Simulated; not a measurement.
# Si2Ni2In, a composed functional: a self-consistent calculation at fixed positions

Program: an electronic-structure code (development build), plane waves with its own PAW datasets. The cell is a known structure type with other elements put in, then strained and with its atoms displaced. It was generated, and needn't be a real material.

## Input

Lengths are in Å, energies in eV and positions fractional. Keys for the starting density, mixing and convergence are left out.

```yaml
crystal:
  lattice:
    - [0.160948, 4.034586, -0.088665]
    - [4.169677, 0.160948, -0.021236]
    - [2.189816, 2.200077, -4.664767]
  atoms:
    - { symbol: Si, position: [0.363997, 0.423048, 0.198014] }
    - { symbol: Si, position: [0.559894, 0.556173, 0.831674] }
    - { symbol: Ni, position: [0.784131, 0.25821, 0.472151], spin: 2.0 }
    - { symbol: Ni, position: [0.252359, 0.705677, 0.489448], spin: 2.0 }
    - { symbol: In, position: [0.035038, 0.96661, 0.015768] }
kpoints:
  mp_grid: { grid: [5, 5, 4], shift: [0, 0, 0] }
magnetization:
  spin_polarized: true
scf:
  occupations: { method: fermi_dirac }
hamiltonian:
  pseudopotentials: { kind: paw }
  xc: { exchange: pbe, correlation: pbe, exx: { coeff: 0.276 } }
basis:
  ecutwfc: 420
```

## Result

- Free energy: -18544.6552 eV per cell, -3708.9310 eV per atom (its zero depends on the PAW datasets)
- Energy extrapolated to zero smearing: -18544.6482 eV per cell
- Valence electrons: 57
- k-points at the start of the run: 51
- Spin: collinear
- Total spin moment of the cell: about 0.3 μB

Electrons near each atom are the smooth valence density's integral over a sphere (radii in Å: Si 1.40, Ni 1.38, In 1.40). The spheres may overlap, only waves up to 11 Å⁻¹ are summed, and the values aren't ionic charges. The spin moments are the program's own, from other spheres that don't overlap.

| Atom | Electrons | Spin moment, μB |
|---|---|---|
| Si 1 | 4.40 | 0.00 |
| Si 2 | 4.04 | 0.00 |
| Ni 3 | 17.70 | 0.10 |
| Ni 4 | 17.65 | 0.12 |
| In 5 | 11.39 | 0.02 |

Long-wave Fourier components of the smooth valence density, as its integral over the cell times exp(-iG·r), in electrons:

| h k l | d, Å | Re | Im |
|---|---|---|---|
| 0 0 1 | 4.606 | -19.6 | -5.03 |
| 0 1 1 | 3.802 | 9.40 | 1.87 |
| 0 1 0 | 3.780 | 0.44 | 1.08 |
| 1 0 1 | 3.747 | 3.96 | -3.26 |
| 1 0 0 | 3.629 | 8.76 | -2.94 |
| 1 1 1 | 3.011 | -16.9 | -3.54 |
| 1 -1 0 | 2.785 | -17.5 | 3.41 |
| 1 1 2 | 2.566 | 31.0 | 4.62 |
| 1 0 2 | 2.494 | 5.38 | -2.56 |
| 0 1 2 | 2.480 | 4.96 | -0.43 |
| 1 1 0 | 2.478 | 30.6 | 0.07 |
| 0 1 -1 | 2.461 | 11.0 | 1.78 |
| 1 -1 1 | 2.410 | 29.7 | -5.61 |
| 1 0 -1 | 2.391 | 2.20 | 0.13 |

This state isn't known to be the ground state.
